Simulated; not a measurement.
# O2CoNa, LDA +U: a self-consistent calculation at fixed positions

Program: an electronic-structure code (development build), plane waves with its own PAW datasets. The cell is a known structure type with other elements put in, then strained and with its atoms displaced. It was generated, and needn't be a real material.

## Input

Lengths are in Å, energies in eV and positions fractional. Keys for the starting density, mixing and convergence are left out.

```yaml
crystal:
  lattice:
    - [-0.021744, 2.930794, 0.018938]
    - [2.697607, -1.485658, -0.044019]
    - [-0.634355, -1.494691, -5.234081]
  atoms:
    - { symbol: O, position: [0.421375, 0.763776, 0.208381] }
    - { symbol: O, position: [0.42507, 0.191801, 0.815167] }
    - { symbol: Co, position: [0.894247, 0.913121, 0.96191] }
    - { symbol: Na, position: [0.026741, 0.501277, 0.49124] }
kpoints:
  mp_grid: { grid: [7, 7, 4], shift: [0.0, 0.5, 0.0] }
magnetization:
  spin_polarized: true
scf:
  occupations: { method: fermi_dirac }
hamiltonian:
  pseudopotentials: { kind: paw }
  xc: lda
  hubbard:
    projectors: all-electron-ortho-atomic
    sites:
      - { species: Co, l: d, u_eff: 4.18 }
      - { species: O, l: p, u_eff: 3.3 }
    double_counting: amf
basis:
  ecutwfc: 420
```

## Result

- Free energy: -7640.9158 eV per cell, -1910.2290 eV per atom (its zero depends on the PAW datasets)
- Energy extrapolated to zero smearing: -7640.9157 eV per cell
- Valence electrons: 38
- k-points at the start of the run: 99
- Spin: collinear
- Total spin moment of the cell: about 0.0 μB

Electrons near each atom are the smooth valence density's integral over a sphere (radii in Å: O 0.95, Co 1.39, Na 1.40). The spheres may overlap, only waves up to 11 Å⁻¹ are summed, and the values aren't ionic charges. The spin moments are the program's own, from other spheres that don't overlap.

| Atom | Electrons | Spin moment, μB |
|---|---|---|
| O 1 | 5.59 | -0.01 |
| O 2 | 5.73 | 0.01 |
| Co 3 | 17.36 | 0.00 |
| Na 4 | 8.65 | 0.00 |

Long-wave Fourier components of the smooth valence density, as its integral over the cell times exp(-iG·r), in electrons:

| h k l | d, Å | Re | Im |
|---|---|---|---|
| 0 0 1 | 5.232 | 10.3 | 2.78 |
| 0 1 0 | 2.670 | 5.45 | 6.33 |
| 0 0 2 | 2.616 | 10.1 | 6.93 |
| 1 -1 0 | 2.536 | 3.38 | 1.70 |
| 1 0 -1 | 2.516 | 2.13 | 4.74 |
| 0 1 -1 | 2.492 | 10.4 | 1.59 |
| 1 -1 -1 | 2.487 | 10.0 | -5.81 |
| 1 0 0 | 2.443 | 7.95 | 2.28 |
| 0 1 1 | 2.279 | 20.2 | 8.21 |
| 1 0 -2 | 2.125 | 19.3 | 3.37 |
| 1 -1 1 | 2.121 | 20.1 | 4.37 |
| 1 -1 -2 | 2.037 | 1.60 | -3.19 |
| 1 0 1 | 2.000 | -1.21 | 7.32 |
| 0 1 -2 | 1.981 | -0.19 | -0.02 |

This state isn't known to be the ground state.
